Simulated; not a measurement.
# I4O8Sr4Bi4Si, PBE: a self-consistent calculation at fixed positions

Program: an electronic-structure code (development build), plane waves with its own PAW datasets. The cell is a crystal's, with a point defect. It was generated, and needn't be a real material. It carries a charge of -1 e.

## Input

Lengths are in Å, energies in eV and positions fractional. Keys for the starting density, mixing and convergence are left out.

```yaml
crystal:
  lattice:
    - [6.066214, 0.009853, -0.053343]
    - [3.021752, -7.008431, 0.025356]
    - [0.104215, 0.088203, -11.935079]
  atoms:
    - { symbol: I, position: [0.778172, 0.484147, 0.360729] }
    - { symbol: I, position: [0.803413, 0.528819, 0.874732] }
    - { symbol: I, position: [0.248367, 0.49288, 0.135056] }
    - { symbol: I, position: [0.266044, 0.491965, 0.63251] }
    - { symbol: O, position: [0.295832, 0.971652, 0.015446] }
    - { symbol: O, position: [0.260931, 0.967886, 0.486077] }
    - { symbol: O, position: [0.722815, 0.999904, 0.23852] }
    - { symbol: O, position: [0.724814, 0.00845, 0.751226] }
    - { symbol: O, position: [0.734869, 0.010669, 0.993553] }
    - { symbol: O, position: [0.774443, 0.967637, 0.455332] }
    - { symbol: O, position: [0.261014, 0.994209, 0.246282] }
    - { symbol: O, position: [0.243319, 0.001886, 0.74565] }
    - { symbol: Sr, position: [0.394186, 0.227144, 0.37225] }
    - { symbol: Sr, position: [0.40815, 0.196518, 0.879293] }
    - { symbol: Sr, position: [0.562669, 0.837268, 0.132204] }
    - { symbol: Sr, position: [0.581096, 0.841191, 0.639579] }
    - { symbol: Bi, position: [0.079177, 0.837285, 0.377625] }
    - { symbol: Bi, position: [0.079277, 0.8675, 0.878828] }
    - { symbol: Bi, position: [0.915767, 0.138584, 0.121862] }
    - { symbol: Bi, position: [0.93149, 0.160218, 0.628495] }
    - { symbol: Si, position: [0.958558, 0.474476, 0.558163] }
kpoints:
  mp_grid: { grid: [3, 3, 2], shift: [0.0, 0.0, 0.5] }
magnetization:
  spin_polarized: false
scf:
  occupations: { method: cold, width: 0.2158 }
  lower_state_search: "off"
hamiltonian:
  pseudopotentials: { kind: paw }
  xc: pbe
total_charge: -1
basis:
  ecutwfc: 420
```

## Result

- Free energy: -98987.7524 eV per cell, -4713.7025 eV per atom (its zero depends on the PAW datasets)
- Energy extrapolated to zero smearing: -98987.7404 eV per cell
- Valence electrons: 221
- k-points at the start of the run: 9
- Spin: not polarised

Electrons near each atom are the smooth valence density's integral over a sphere (radii in Å: I 1.40, O 0.95, Sr 1.40, Bi 1.40, Si 1.40). The spheres may overlap, only waves up to 11 Å⁻¹ are summed, and the values aren't ionic charges.

| Atom | Electrons |
|---|---|
| I 1 | 15.17 |
| I 2 | 15.13 |
| I 3 | 15.14 |
| I 4 | 15.38 |
| O 5 | 5.62 |
| O 6 | 5.57 |
| O 7 | 5.59 |
| O 8 | 5.61 |
| O 9 | 5.60 |
| O 10 | 5.67 |
| O 11 | 5.59 |
| O 12 | 5.62 |
| Sr 13 | 8.01 |
| Sr 14 | 8.09 |
| Sr 15 | 8.43 |
| Sr 16 | 8.22 |
| Bi 17 | 12.93 |
| Bi 18 | 12.60 |
| Bi 19 | 12.60 |
| Bi 20 | 12.71 |
| Si 21 | 3.92 |

Long-wave Fourier components of the smooth valence density, as the integral over the cell of the density times exp(-iG·r), in electrons:

| h k l | d, Å | Re | Im |
|---|---|---|---|
| 0 0 1 | 11.933 | -0.81 | -2.04 |
| 0 1 0 | 7.013 | 25.9 | 0.00 |
| 0 1 -1 | 6.085 | 6.63 | 2.01 |
| 0 1 1 | 6.007 | 6.15 | 0.92 |
| 0 0 2 | 5.966 | -5.81 | 0.01 |
| 1 0 0 | 5.573 | 21.2 | -2.52 |
| 1 1 0 | 5.561 | 5.68 | 1.73 |
| 1 0 1 | 5.093 | -3.25 | 3.89 |
| 1 1 1 | 5.060 | -0.80 | -2.56 |
| 1 1 -1 | 5.021 | -4.83 | 4.94 |
| 1 0 -1 | 5.008 | -3.43 | -0.96 |
| 0 1 -2 | 4.578 | 15.5 | 1.91 |
| 0 1 2 | 4.511 | -11.6 | 1.93 |
| 1 0 2 | 4.118 | -16.5 | 7.06 |

This state isn't known to be the ground state.
